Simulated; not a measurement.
# Nb2Cr3, PBEsol: a self-consistent calculation at fixed positions

Program: an electronic-structure code (development build), plane waves with its own PAW datasets. The cell is a crystal's, with a point defect. It was generated, and needn't be a real material.

## Input

Lengths are in Å, energies in eV and positions fractional. Keys for the starting density, mixing and convergence are left out.

```yaml
crystal:
  lattice:
    - [-0.077617, 3.27238, 3.381867]
    - [3.436556, -0.249337, 3.553586]
    - [3.370658, 3.378201, -0.183439]
  atoms:
    - { symbol: Nb, position: [0.042761, 0.021376, 0.902803] }
    - { symbol: Nb, position: [0.250824, 0.297915, 0.195988] }
    - { symbol: Cr, position: [0.609412, 0.638141, 0.648953] }
    - { symbol: Cr, position: [0.654079, 0.605818, 0.099623] }
    - { symbol: Cr, position: [0.61324, 0.156488, 0.576937] }
kpoints:
  mp_grid: { grid: [5, 4, 5], shift: [0.5, 0.5, 0.0] }
magnetization:
  spin_polarized: false
scf:
  occupations: { method: fermi_dirac }
  lower_state_search: "off"
hamiltonian:
  pseudopotentials: { kind: paw }
  xc: pbesol
basis:
  ecutwfc: 420
```

## Result

- Free energy: -19034.8630 eV per cell, -3806.9726 eV per atom (its zero depends on the PAW datasets)
- Energy extrapolated to zero smearing: -19034.7413 eV per cell
- Valence electrons: 68
- k-points at the start of the run: 50
- Spin: not polarised

Electrons near each atom are the smooth valence density's integral over a sphere (radii in Å: Nb 1.40, Cr 1.40). The spheres may overlap, only waves up to 11 Å⁻¹ are summed, and the values aren't ionic charges.

| Atom | Electrons |
|---|---|
| Nb 1 | 11.36 |
| Nb 2 | 11.36 |
| Cr 3 | 13.78 |
| Cr 4 | 13.73 |
| Cr 5 | 13.62 |

Long-wave Fourier components of the smooth valence density, as its integral over the cell times exp(-iG·r), in electrons:

| h k l | d, Å | Re | Im |
|---|---|---|---|
| 0 1 0 | 4.205 | -3.61 | -3.79 |
| 0 0 1 | 4.098 | 2.90 | 4.36 |
| 1 0 0 | 3.943 | -14.6 | 12.0 |
| 1 1 1 | 3.824 | 3.64 | -0.46 |
| 1 1 0 | 3.546 | 0.56 | -11.2 |
| 0 1 1 | 3.440 | -7.18 | 13.3 |
| 1 0 1 | 3.435 | 3.41 | -9.40 |
| 0 1 -1 | 2.602 | 1.31 | -2.30 |
| 1 -1 0 | 2.483 | 18.1 | -2.38 |
| 1 0 -1 | 2.477 | 16.3 | -2.85 |
| 1 2 1 | 2.461 | 2.32 | 2.70 |
| 1 1 2 | 2.381 | -0.01 | 9.34 |
| 2 1 1 | 2.351 | 16.9 | 1.40 |
| 1 2 0 | 2.193 | 22.8 | 14.7 |

This state isn't known to be the ground state.
